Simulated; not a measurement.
# Pt5Sr, a composed functional: a self-consistent calculation at fixed positions

Program: an electronic-structure code (development build), plane waves with its own PAW datasets. The cell matches entry 1523823 of the Crystallography Open Database, at 1.024 times its volume per atom.

## Input

Lengths are in Å, energies in eV and positions fractional. Keys for the starting density, mixing and convergence are left out.

```yaml
crystal:
  lattice:
    - [5.440689, 0.0, 0.0]
    - [-2.720344, 4.711775, 0.0]
    - [0.0, 0.0, 4.399327]
  atoms:
    - { symbol: Pt, position: [0.5, 0.0, 0.5] }
    - { symbol: Pt, position: [0.5, 0.5, 0.5] }
    - { symbol: Pt, position: [0.0, 0.5, 0.5] }
    - { symbol: Pt, position: [0.3333, 0.6667, 0.0] }
    - { symbol: Pt, position: [0.6666, 0.3333, 0.0] }
    - { symbol: Sr, position: [0.0, 0.0, 0.0] }
kpoints:
  mp_grid: { grid: [2, 2, 3], shift: [0, 0, 0] }
magnetization:
  spin_polarized: false
scf:
  occupations: { method: fermi_dirac }
hamiltonian:
  pseudopotentials: { kind: paw }
  xc: { exchange: pbe, correlation: pbe, exx: { coeff: 0.343 } }
basis:
  ecutwfc: 420
```

## Result

The hybrid ran on the mesh above. Its free energy and density were then corrected to a 4×4×4 mesh, by adding the change that a PBE run showed between the two meshes.

- Free energy: -66161.9705 eV per cell, -11026.9951 eV per atom (its zero depends on the PAW datasets)
- Valence electrons: 100
- k-points at the start of the run: 6
- Spin: not polarised

Electrons near each atom are the smooth valence density's integral over a sphere (radii in Å: Pt 1.40, Sr 1.40). The spheres may overlap, only waves up to 11 Å⁻¹ are summed, and the values aren't ionic charges.

| Atom | Electrons |
|---|---|
| Pt 1 | 17.10 |
| Pt 2 | 17.10 |
| Pt 3 | 17.10 |
| Pt 4 | 17.09 |
| Pt 5 | 17.09 |
| Sr 6 | 8.05 |

Long-wave Fourier components of the smooth valence density, as its integral over the cell times exp(-iG·r), in electrons:

| h k l | d, Å | Re | Im |
|---|---|---|---|
| 0 1 0 | 4.712 | -22.1 | 0.00 |
| 1 0 0 | 4.712 | -22.1 | 0.00 |
| 1 -1 0 | 4.712 | -22.1 | 0.00 |
| 0 0 1 | 4.399 | -7.33 | 0.00 |
| 0 1 1 | 3.216 | 4.93 | 0.00 |
| 0 1 -1 | 3.216 | 4.93 | 0.00 |
| 1 0 1 | 3.216 | 4.95 | 0.00 |
| 1 0 -1 | 3.216 | 4.95 | 0.00 |
| 1 -1 1 | 3.216 | 4.95 | 0.00 |
| 1 -1 -1 | 3.216 | 4.95 | 0.00 |
| 1 1 0 | 2.720 | 13.7 | 0.01 |
| 1 -2 0 | 2.720 | 13.7 | 0.01 |
| 2 -1 0 | 2.720 | 13.7 | 0.01 |
| 0 2 0 | 2.356 | 19.6 | 0.00 |

This state isn't known to be the ground state.
